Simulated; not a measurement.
# Cr4Sn8, r2SCAN +U: a self-consistent calculation at fixed positions

Program: an electronic-structure code (development build), plane waves with its own PAW datasets. The cell is strained, with displaced atoms. It was generated, and needn't be a real material.

## Input

Lengths are in Å, energies in eV and positions fractional. Keys for the starting density, mixing and convergence are left out.

```yaml
crystal:
  lattice:
    - [0.019495, 5.575159, 0.000212]
    - [-0.143742, -2.787219, 9.533383]
    - [4.855824, 2.804522, -0.068292]
  atoms:
    - { symbol: Cr, position: [0.197997, 0.25178, 0.001809] }
    - { symbol: Cr, position: [0.936945, 0.781591, 0.966596] }
    - { symbol: Cr, position: [0.159633, 0.254186, 0.525578] }
    - { symbol: Cr, position: [0.382848, 0.770189, 0.525059] }
    - { symbol: Sn, position: [0.4835, 0.839187, 0.968464] }
    - { symbol: Sn, position: [0.570749, 0.179086, 0.978199] }
    - { symbol: Sn, position: [0.841386, 0.654343, 0.486128] }
    - { symbol: Sn, position: [0.715536, 0.340547, 0.418341] }
    - { symbol: Sn, position: [0.801027, 0.974137, 0.296896] }
    - { symbol: Sn, position: [0.082149, 0.971231, 0.767974] }
    - { symbol: Sn, position: [0.415347, 0.500345, 0.192129] }
    - { symbol: Sn, position: [0.059426, 0.482114, 0.861456] }
kpoints:
  mp_grid: { grid: [4, 2, 4], shift: [0.5, 0.0, 0.0] }
magnetization:
  spin_polarized: false
scf:
  occupations: { method: fermi_dirac }
  lower_state_search: "off"
hamiltonian:
  pseudopotentials: { kind: paw }
  xc: r2scan
  hubbard:
    projectors: all-electron-ortho-atomic
    sites: [{ species: Cr, l: d, u_eff: 3.47 }]
basis:
  ecutwfc: 500
```

## Result

- Free energy: -61815.2860 eV per cell, -5151.2738 eV per atom (its zero depends on the PAW datasets)
- Energy extrapolated to zero smearing: -61815.1897 eV per cell
- Valence electrons: 168
- k-points at the start of the run: 16
- Spin: not polarised

Electrons near each atom are the smooth valence density's integral over a sphere (radii in Å: Cr 1.40, Sn 1.40). The spheres may overlap, only waves up to 11 Å⁻¹ are summed, and the values aren't ionic charges.

| Atom | Electrons |
|---|---|
| Cr 1 | 13.43 |
| Cr 2 | 13.97 |
| Cr 3 | 13.16 |
| Cr 4 | 13.35 |
| Sn 5 | 12.30 |
| Sn 6 | 12.38 |
| Sn 7 | 12.19 |
| Sn 8 | 12.27 |
| Sn 9 | 12.51 |
| Sn 10 | 12.80 |
| Sn 11 | 12.22 |
| Sn 12 | 12.23 |

Eigenvalues of the Hubbard occupation matrices (for one spin):

- Cr 1 3d: 0.15 0.19 0.66 0.80 0.84
- Cr 2 3d: 0.23 0.40 0.54 0.79 0.80
- Cr 3 3d: 0.12 0.16 0.66 0.82 0.84
- Cr 4 3d: 0.15 0.21 0.65 0.79 0.83

Long-wave Fourier components of the smooth valence density, as its integral over the cell times exp(-iG·r), in electrons:

| h k l | d, Å | Re | Im |
|---|---|---|---|
| 0 1 0 | 9.531 | 1.70 | 1.72 |
| 0 0 1 | 4.845 | 10.3 | 1.94 |
| 0 2 0 | 4.765 | -23.7 | 19.3 |
| 1 -1 1 | 4.713 | 12.8 | -10.0 |
| 1 0 0 | 4.687 | 8.78 | -5.54 |
| 1 0 1 | 4.682 | 16.2 | 9.53 |
| 1 -1 0 | 4.655 | 12.9 | 5.50 |
| 0 1 -1 | 4.369 | 15.3 | -10.9 |
| 0 1 1 | 4.270 | 3.64 | 4.78 |
| 1 -2 1 | 3.880 | 9.27 | -14.0 |
| 1 1 0 | 3.865 | -10.6 | 4.19 |
| 1 1 1 | 3.828 | -0.41 | 13.1 |
| 1 -2 0 | 3.813 | 5.67 | 9.57 |
| 0 2 -1 | 3.446 | 5.43 | 10.2 |

This state isn't known to be the ground state.
